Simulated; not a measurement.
# Cl8Cu2Rb4, a composed functional +U: a self-consistent calculation at fixed positions

Program: an electronic-structure code (development build), plane waves with its own PAW datasets. The cell matches entry 1528214 of the Crystallography Open Database, at 0.988 times its volume per atom.

## Input

Lengths are in Å, energies in eV and positions fractional. Keys for the starting density, mixing and convergence are left out.

```yaml
crystal:
  lattice:
    - [7.73464312, 3.58350885, 0.0]
    - [7.73464312, -3.58350885, 0.0]
    - [0.0, 0.0, -7.15705936]
  atoms:
    - { symbol: Cl, position: [0.1496, 0.1496, 0.0] }
    - { symbol: Cl, position: [0.3504, 0.3504, 0.5] }
    - { symbol: Cl, position: [0.8504, 0.8504, 0.0] }
    - { symbol: Cl, position: [0.6496, 0.6496, 0.5] }
    - { symbol: Cl, position: [0.234, 0.766, 0.768] }
    - { symbol: Cl, position: [0.266, 0.734, 0.268] }
    - { symbol: Cl, position: [0.766, 0.234, 0.232] }
    - { symbol: Cl, position: [0.734, 0.266, 0.732] }
    - { symbol: Cu, position: [0.0, 0.0, 0.0] }
    - { symbol: Cu, position: [0.5, 0.5, 0.5] }
    - { symbol: Rb, position: [0.3584, 0.3584, 0.0] }
    - { symbol: Rb, position: [0.1416, 0.1416, 0.5] }
    - { symbol: Rb, position: [0.6416, 0.6416, 0.0] }
    - { symbol: Rb, position: [0.8584, 0.8584, 0.5] }
kpoints:
  mp_grid: { grid: [3, 3, 3], shift: [0.5, 0.5, 0.0] }
magnetization:
  spin_polarized: false
scf:
  occupations: { method: fermi_dirac, width: 0.0949 }
  lower_state_search: "off"
hamiltonian:
  pseudopotentials: { kind: paw }
  xc: { exchange: r2scan, correlation: pbe }
  hubbard:
    projectors: all-electron-ortho-atomic
    sites: [{ species: Cu, l: d, u_eff: 5.72 }]
basis:
  ecutwfc: 500
```

## Result

- Free energy: -35061.3519 eV per cell, -2504.3823 eV per atom (its zero depends on the PAW datasets)
- Energy extrapolated to zero smearing: -35061.2376 eV per cell
- Valence electrons: 130
- k-points at the start of the run: 8
- Spin: not polarised

Electrons near each atom are the smooth valence density's integral over a sphere (radii in Å: Cl 1.28, Cu 1.40, Rb 1.40). The spheres may overlap, only waves up to 11 Å⁻¹ are summed, and the values aren't ionic charges.

| Atom | Electrons |
|---|---|
| Cl 1 | 6.25 |
| Cl 2 | 6.25 |
| Cl 3 | 6.25 |
| Cl 4 | 6.25 |
| Cl 5 | 6.25 |
| Cl 6 | 6.25 |
| Cl 7 | 6.25 |
| Cl 8 | 6.25 |
| Cu 9 | 18.45 |
| Cu 10 | 18.45 |
| Rb 11 | 7.47 |
| Rb 12 | 7.47 |
| Rb 13 | 7.47 |
| Rb 14 | 7.47 |

Eigenvalues of the Hubbard occupation matrices (for one spin):

- Cu 9 3d: 0.84 0.97 1.00 1.00 1.00
- Cu 10 3d: 0.84 0.97 1.00 1.00 1.00

Long-wave Fourier components of the smooth valence density, as its integral over the cell times exp(-iG·r), in electrons:

| h k l | d, Å | Re | Im |
|---|---|---|---|
| 1 1 0 | 7.735 | 47.6 | 0.00 |
| 0 1 1 | 4.813 | 30.7 | 0.00 |
| 0 1 -1 | 4.813 | 30.7 | 0.00 |
| 1 0 1 | 4.813 | 30.7 | 0.00 |
| 1 0 -1 | 4.813 | 30.7 | 0.00 |
| 2 2 0 | 3.867 | 15.0 | 0.00 |
| 1 2 1 | 3.613 | 32.6 | 0.00 |
| 1 2 -1 | 3.613 | 32.6 | 0.00 |
| 2 1 1 | 3.613 | 32.6 | 0.00 |
| 2 1 -1 | 3.613 | 32.6 | 0.00 |
| 1 -1 0 | 3.583 | 51.7 | 0.00 |
| 0 0 2 | 3.579 | 51.7 | 0.00 |
| 0 2 0 | 3.252 | 5.85 | 0.00 |
| 2 0 0 | 3.252 | 5.85 | 0.00 |

This state isn't known to be the ground state.
